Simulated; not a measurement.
# Co2Al2S4Ga4Sc2, PBE: a self-consistent calculation at fixed positions

Program: an electronic-structure code (development build), plane waves with its own PAW datasets. The cell is a stack of two films. It was generated, and needn't be a real material.

## Input

Lengths are in Å, energies in eV and positions fractional. Keys for the starting density, mixing and convergence are left out.

```yaml
crystal:
  lattice:
    - [6.955301, -0.040929, -0.09973]
    - [-0.935783, -3.381632, -0.012179]
    - [-0.143159, 0.074132, 10.267839]
  atoms:
    - { symbol: Co, position: [0.916785, 0.908788, 0.142373] }
    - { symbol: Co, position: [0.742123, 0.254798, 0.396285] }
    - { symbol: Al, position: [0.338418, 0.609037, 0.193316] }
    - { symbol: Al, position: [0.216034, 0.042758, 0.422636] }
    - { symbol: S, position: [0.656681, 0.741266, 0.059811] }
    - { symbol: S, position: [0.438603, 0.106962, 0.294759] }
    - { symbol: S, position: [0.263087, 0.064163, 0.051275] }
    - { symbol: S, position: [0.094923, 0.473387, 0.293428] }
    - { symbol: Ga, position: [0.521061, 0.447339, 0.656934] }
    - { symbol: Ga, position: [0.697967, 0.028567, 0.646158] }
    - { symbol: Sc, position: [0.815754, 0.60101, 0.873011] }
    - { symbol: Sc, position: [0.361366, 0.840725, 0.874179] }
    - { symbol: Ga, position: [0.119015, 0.714241, 0.644304] }
    - { symbol: Ga, position: [0.075473, 0.187174, 0.86377] }
kpoints:
  mp_grid: { grid: [3, 5, 2], shift: [0.0, 0.0, 0.0] }
magnetization:
  spin_polarized: false
scf:
  occupations: { method: fermi_dirac }
  lower_state_search: "off"
hamiltonian:
  pseudopotentials: { kind: paw }
  xc: pbe
basis:
  ecutwfc: 420
```

## Result

- Free energy: -34335.5790 eV per cell, -2452.5414 eV per atom (its zero depends on the PAW datasets)
- Energy extrapolated to zero smearing: -34335.3560 eV per cell
- Valence electrons: 138
- k-points at the start of the run: 16
- Spin: not polarised

Electrons near each atom are the smooth valence density's integral over a sphere (radii in Å: Co 1.39, Al 1.40, S 1.32, Ga 1.40, Sc 1.40). The spheres may overlap, only waves up to 11 Å⁻¹ are summed, and the values aren't ionic charges.

| Atom | Electrons |
|---|---|
| Co 1 | 16.84 |
| Co 2 | 16.18 |
| Al 3 | 3.55 |
| Al 4 | 2.63 |
| S 5 | 5.79 |
| S 6 | 5.96 |
| S 7 | 5.77 |
| S 8 | 5.79 |
| Ga 9 | 12.48 |
| Ga 10 | 12.48 |
| Sc 11 | 9.84 |
| Sc 12 | 9.98 |
| Ga 13 | 11.82 |
| Ga 14 | 12.42 |

Long-wave Fourier components of the smooth valence density, as its integral over the cell times exp(-iG·r), in electrons:

| h k l | d, Å | Re | Im |
|---|---|---|---|
| 0 0 1 | 10.264 | 3.79 | 13.3 |
| 1 0 0 | 6.712 | 9.89 | 15.1 |
| 1 0 -1 | 5.699 | 6.30 | -3.84 |
| 1 0 1 | 5.539 | 22.1 | -18.3 |
| 0 0 2 | 5.132 | -12.3 | -4.33 |
| 1 0 -2 | 4.139 | -4.87 | 1.96 |
| 1 0 2 | 4.017 | 0.92 | 5.83 |
| 0 0 3 | 3.421 | 9.03 | 4.45 |
| 1 -1 0 | 3.402 | -1.86 | -4.63 |
| 0 1 0 | 3.387 | 13.3 | -0.62 |
| 2 0 0 | 3.356 | -6.57 | -6.44 |
| 1 -1 -1 | 3.231 | 27.5 | 1.66 |
| 0 1 -1 | 3.230 | 17.9 | 24.1 |
| 1 -1 1 | 3.228 | 25.4 | -0.36 |

This state isn't known to be the ground state.
